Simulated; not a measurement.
# RbHgF3, a composed functional: a self-consistent calculation at fixed positions

Program: an electronic-structure code (development build), plane waves with its own PAW datasets. The cell matches entry 1527534 of the Crystallography Open Database, at 1.049 times its volume per atom.

## Input

Lengths are in Å, energies in eV and positions fractional. Keys for the starting density, mixing and convergence are left out.

```yaml
crystal:
  lattice:
    - [4.541559, 0.0, 0.0]
    - [0.0, 4.541559, 0.0]
    - [0.0, 0.0, 4.541559]
  atoms:
    - { symbol: Rb, position: [0.0, 0.0, 0.0] }
    - { symbol: Hg, position: [0.5, 0.5, 0.5] }
    - { symbol: F, position: [0.0, 0.5, 0.5] }
    - { symbol: F, position: [0.5, 0.0, 0.5] }
    - { symbol: F, position: [0.5, 0.5, 0.0] }
kpoints:
  mp_grid: { grid: [4, 4, 4], shift: [0.5, 0.5, 0.5] }
magnetization:
  spin_polarized: false
scf:
  occupations: { method: fermi_dirac }
  lower_state_search: "off"
hamiltonian:
  pseudopotentials: { kind: paw }
  xc: { exchange: r2scan, correlation: pbe }
basis:
  ecutwfc: 500
```

## Result

- Free energy: -19535.1882 eV per cell, -3907.0376 eV per atom (its zero depends on the PAW datasets)
- Energy extrapolated to zero smearing: -19535.1882 eV per cell
- Valence electrons: 50
- k-points at the start of the run: 4
- Spin: not polarised

Electrons near each atom are the smooth valence density's integral over a sphere (radii in Å: Rb 1.40, Hg 1.40, F 0.96). The spheres may overlap, only waves up to 11 Å⁻¹ are summed, and the values aren't ionic charges.

| Atom | Electrons |
|---|---|
| Rb 1 | 7.45 |
| Hg 2 | 18.40 |
| F 3 | 6.72 |
| F 4 | 6.72 |
| F 5 | 6.72 |

Long-wave Fourier components of the smooth valence density, as its integral over the cell times exp(-iG·r), in electrons:

| h k l | d, Å | Re | Im |
|---|---|---|---|
| 0 0 1 | 4.542 | -16.2 | 0.00 |
| 0 1 0 | 4.542 | -16.2 | 0.00 |
| 1 0 0 | 4.542 | -16.2 | 0.00 |
| 0 1 1 | 3.211 | 11.9 | 0.00 |
| 0 1 -1 | 3.211 | 11.9 | 0.00 |
| 1 0 1 | 3.211 | 11.9 | 0.00 |
| 1 0 -1 | 3.211 | 11.9 | 0.00 |
| 1 1 0 | 3.211 | 11.9 | 0.00 |
| 1 -1 0 | 3.211 | 11.9 | 0.00 |
| 1 1 1 | 2.622 | 7.62 | 0.00 |
| 1 1 -1 | 2.622 | 7.62 | 0.00 |
| 1 -1 1 | 2.622 | 7.62 | 0.00 |
| 1 -1 -1 | 2.622 | 7.62 | 0.00 |
| 0 0 2 | 2.271 | 25.7 | 0.00 |

This state isn't known to be the ground state.
